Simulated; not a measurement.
# S7Sc7, r2SCAN: a self-consistent calculation at fixed positions

Program: an electronic-structure code (development build), plane waves with its own PAW datasets. The cell is a slab in vacuum. It was generated, and needn't be a real material.

## Input

Lengths are in Å, energies in eV and positions fractional. Keys for the starting density, mixing and convergence are left out.

```yaml
crystal:
  lattice:
    - [3.877961, 0.0, 0.0]
    - [-2.04905, 3.462941, 0.0]
    - [0.0, 0.0, 30.999256]
  atoms:
    - { symbol: S, position: [0.662606, 0.280028, 0.076172] }
    - { symbol: S, position: [0.003937, 0.971432, 0.170923] }
    - { symbol: S, position: [0.426932, 0.713319, 0.27179] }
    - { symbol: S, position: [0.6629, 0.336093, 0.36607] }
    - { symbol: S, position: [0.961036, 0.956557, 0.471327] }
    - { symbol: S, position: [0.406028, 0.825045, 0.565346] }
    - { symbol: S, position: [0.594564, 0.394068, 0.676722] }
    - { symbol: Sc, position: [0.1114, 0.979256, 0.016268] }
    - { symbol: Sc, position: [0.356595, 0.560713, 0.130346] }
    - { symbol: Sc, position: [0.694145, 0.375034, 0.2277] }
    - { symbol: Sc, position: [0.053642, 0.946451, 0.326392] }
    - { symbol: Sc, position: [0.433238, 0.733801, 0.414762] }
    - { symbol: Sc, position: [0.695461, 0.344726, 0.52831] }
    - { symbol: Sc, position: [0.087465, 0.147209, 0.633751] }
kpoints:
  mp_grid: { grid: [5, 5, 1], shift: [0.5, 0.5, 0.0] }
magnetization:
  spin_polarized: false
scf:
  occupations: { method: gaussian, width: 0.0135 }
  lower_state_search: "off"
hamiltonian:
  pseudopotentials: { kind: paw }
  xc: r2scan
basis:
  ecutwfc: 500
```

## Result

- Free energy: -21346.4788 eV per cell, -1524.7485 eV per atom (its zero depends on the PAW datasets)
- Energy extrapolated to zero smearing: -21346.4785 eV per cell
- Valence electrons: 119
- k-points at the start of the run: 13
- Spin: not polarised

Electrons near each atom are the smooth valence density's integral over a sphere (radii in Å: S 1.32, Sc 1.40). The spheres may overlap, only waves up to 11 Å⁻¹ are summed, and the values aren't ionic charges.

| Atom | Electrons |
|---|---|
| S 1 | 5.35 |
| S 2 | 5.49 |
| S 3 | 5.47 |
| S 4 | 5.56 |
| S 5 | 5.38 |
| S 6 | 5.55 |
| S 7 | 5.41 |
| Sc 8 | 9.17 |
| Sc 9 | 9.52 |
| Sc 10 | 9.45 |
| Sc 11 | 9.62 |
| Sc 12 | 9.45 |
| Sc 13 | 9.69 |
| Sc 14 | 9.56 |

Long-wave Fourier components of the smooth valence density, as its integral over the cell times exp(-iG·r), in electrons:

| h k l | d, Å | Re | Im |
|---|---|---|---|
| 0 0 1 | 30.999 | -23.2 | -36.8 |
| 0 0 2 | 15.500 | 7.05 | -21.1 |
| 0 0 3 | 10.333 | 8.55 | 0.08 |
| 0 0 4 | 7.750 | -5.56 | -3.35 |
| 0 0 5 | 6.200 | 3.47 | -4.00 |
| 0 0 6 | 5.167 | 11.2 | -4.35 |
| 0 0 7 | 4.428 | 0.35 | 6.92 |
| 0 0 8 | 3.875 | 8.06 | -13.3 |
| 0 1 0 | 3.463 | 3.78 | -3.90 |
| 0 0 9 | 3.444 | 15.5 | 2.19 |
| 0 1 1 | 3.442 | 7.79 | 3.55 |
| 0 1 -1 | 3.442 | -9.96 | -2.45 |
| 1 -1 0 | 3.429 | 9.27 | -9.65 |
| 1 -1 1 | 3.408 | 2.26 | -1.16 |

This state isn't known to be the ground state.
